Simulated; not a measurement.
# P8Nd4, LDA +U: a self-consistent calculation at fixed positions

Program: an electronic-structure code (development build), plane waves with its own PAW datasets. The cell is a known structure type with other elements put in, then strained and with its atoms displaced. It was generated, and needn't be a real material.

## Input

Lengths are in Å, energies in eV and positions fractional. Keys for the starting density, mixing and convergence are left out.

```yaml
crystal:
  lattice:
    - [3.972402, 0.000209, 0.000673]
    - [0.000348, 6.591483, -0.000504]
    - [1.069191, -0.000683, 9.669124]
  atoms:
    - { symbol: P, position: [0.285472, 0.660241, 0.175908] }
    - { symbol: P, position: [0.256088, 0.160032, 0.331776] }
    - { symbol: P, position: [0.695501, 0.381311, 0.819019] }
    - { symbol: P, position: [0.82579, 0.86408, 0.648887] }
    - { symbol: P, position: [0.762034, 0.399167, 0.469102] }
    - { symbol: P, position: [0.665523, 0.841098, 0.070585] }
    - { symbol: P, position: [0.177247, 0.61045, 0.540691] }
    - { symbol: P, position: [0.403726, 0.112639, 0.945763] }
    - { symbol: Nd, position: [0.743733, 0.282789, 0.136394] }
    - { symbol: Nd, position: [0.642618, 0.848525, 0.349356] }
    - { symbol: Nd, position: [0.185877, 0.686477, 0.88475] }
    - { symbol: Nd, position: [0.336697, 0.136411, 0.660336] }
kpoints:
  mp_grid: { grid: [5, 3, 2], shift: [0.5, 0.0, 0.5] }
magnetization:
  spin_polarized: false
scf:
  occupations: { method: fermi_dirac }
hamiltonian:
  pseudopotentials: { kind: paw }
  xc: lda
  hubbard:
    projectors: all-electron-ortho-atomic
    sites: [{ species: Nd, l: f, u_eff: 5.28 }]
basis:
  ecutwfc: 420
```

## Result

- Free energy: -34375.4237 eV per cell, -2864.6186 eV per atom (its zero depends on the PAW datasets)
- Energy extrapolated to zero smearing: -34375.2334 eV per cell
- Valence electrons: 96
- k-points at the start of the run: 15
- Spin: not polarised

Electrons near each atom are the smooth valence density's integral over a sphere (radii in Å: P 1.39, Nd 1.40). The spheres may overlap, only waves up to 11 Å⁻¹ are summed, and the values aren't ionic charges.

| Atom | Electrons |
|---|---|
| P 1 | 4.74 |
| P 2 | 4.51 |
| P 3 | 4.48 |
| P 4 | 4.59 |
| P 5 | 4.31 |
| P 6 | 4.85 |
| P 7 | 4.45 |
| P 8 | 4.58 |
| Nd 9 | 11.63 |
| Nd 10 | 11.72 |
| Nd 11 | 11.60 |
| Nd 12 | 11.67 |

Eigenvalues of the Hubbard occupation matrices (for one spin):

- Nd 9 4f: 0.01 0.01 0.01 0.01 0.01 0.68 0.97
- Nd 10 4f: 0.01 0.01 0.01 0.01 0.02 0.61 0.99
- Nd 11 4f: 0.01 0.01 0.01 0.01 0.01 0.68 0.98
- Nd 12 4f: 0.01 0.01 0.01 0.01 0.02 0.63 0.99

Long-wave Fourier components of the smooth valence density, as its integral over the cell times exp(-iG·r), in electrons:

| h k l | d, Å | Re | Im |
|---|---|---|---|
| 0 0 1 | 9.669 | 2.21 | -1.17 |
| 0 1 0 | 6.591 | 6.14 | 1.26 |
| 0 1 -1 | 5.447 | -7.09 | 1.16 |
| 0 1 1 | 5.446 | -5.69 | -0.41 |
| 0 0 2 | 4.835 | -4.07 | -0.81 |
| 1 0 0 | 3.948 | -9.72 | 0.68 |
| 0 1 -2 | 3.899 | 12.6 | 5.74 |
| 0 1 2 | 3.898 | -21.8 | 0.83 |
| 1 0 1 | 3.805 | 18.4 | 3.81 |
| 1 0 -1 | 3.522 | -13.8 | -3.84 |
| 1 1 0 | 3.387 | -3.58 | 3.78 |
| 1 -1 0 | 3.387 | -11.9 | -3.95 |
| 0 2 0 | 3.296 | -16.8 | -2.52 |
| 1 1 1 | 3.295 | 8.55 | 2.17 |

This state isn't known to be the ground state.
